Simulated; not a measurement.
# FeSnRu2, r2SCANh: a self-consistent calculation at fixed positions

Program: an electronic-structure code (development build), plane waves with its own PAW datasets. The cell is strained, with displaced atoms. It was generated, and needn't be a real material.

## Input

Lengths are in Å, energies in eV and positions fractional. Keys for the starting density, mixing and convergence are left out.

```yaml
crystal:
  lattice:
    - [-0.021104, 3.131302, 3.113756]
    - [3.094541, -0.003983, 3.096635]
    - [3.102304, 3.121943, -0.011746]
  atoms:
    - { symbol: Fe, position: [0.026277, 0.970931, 0.998228], spin: 4.0 }
    - { symbol: Sn, position: [0.510806, 0.475275, 0.502653] }
    - { symbol: Ru, position: [0.224247, 0.260945, 0.271797], spin: 2.0 }
    - { symbol: Ru, position: [0.742523, 0.74911, 0.74502], spin: 2.0 }
kpoints:
  mp_grid: { grid: [3, 3, 3], shift: [0, 0, 0] }
magnetization:
  spin_polarized: true
scf:
  occupations: { method: fermi_dirac }
hamiltonian:
  pseudopotentials: { kind: paw }
  xc: r2scanh
basis:
  ecutwfc: 500
```

## Result

The hybrid ran on the mesh above. Its free energy and density were then corrected to a 5×5×5 mesh, by adding the change that an r2SCAN run showed between the two meshes.

- Free energy: -22304.1944 eV per cell, -5576.0486 eV per atom (its zero depends on the PAW datasets)
- Valence electrons: 62
- k-points at the start of the run: 14
- Spin: collinear
- Total spin moment of the cell: about 4.4 μB

Electrons near each atom are the smooth valence density's integral over a sphere (radii in Å: Fe 1.40, Sn 1.40, Ru 1.40). The spheres may overlap, only waves up to 11 Å⁻¹ are summed, and the values aren't ionic charges. The spin moments are the program's own, from other spheres that don't overlap.

| Atom | Electrons | Spin moment, μB |
|---|---|---|
| Fe 1 | 15.48 | 3.47 |
| Sn 2 | 12.62 | -0.02 |
| Ru 3 | 15.29 | 0.53 |
| Ru 4 | 15.26 | 0.54 |

Long-wave Fourier components of the smooth valence density, as the integral over the cell of the density times exp(-iG·r), in electrons:

| h k l | d, Å | Re | Im |
|---|---|---|---|
| 1 0 0 | 3.617 | 4.18 | -1.28 |
| 0 0 1 | 3.602 | 1.14 | 0.40 |
| 0 1 0 | 3.590 | 2.11 | 0.84 |
| 1 1 1 | 3.584 | 4.51 | -0.28 |
| 1 0 1 | 3.129 | -0.23 | -3.57 |
| 1 1 0 | 3.111 | -0.04 | -0.52 |
| 0 1 1 | 3.109 | -0.13 | 5.12 |
| 1 -1 0 | 2.210 | 27.6 | -2.61 |
| 1 0 -1 | 2.209 | 28.0 | 0.18 |
| 2 1 1 | 2.208 | 28.3 | 0.44 |
| 0 1 -1 | 2.204 | 28.2 | 2.85 |
| 1 1 2 | 2.200 | 28.2 | 0.25 |
| 1 2 1 | 2.189 | 27.7 | 3.06 |
| 2 0 1 | 1.889 | 2.42 | -1.81 |

This state isn't known to be the ground state. The atoms' spin moments are those before the correction to the finer mesh.
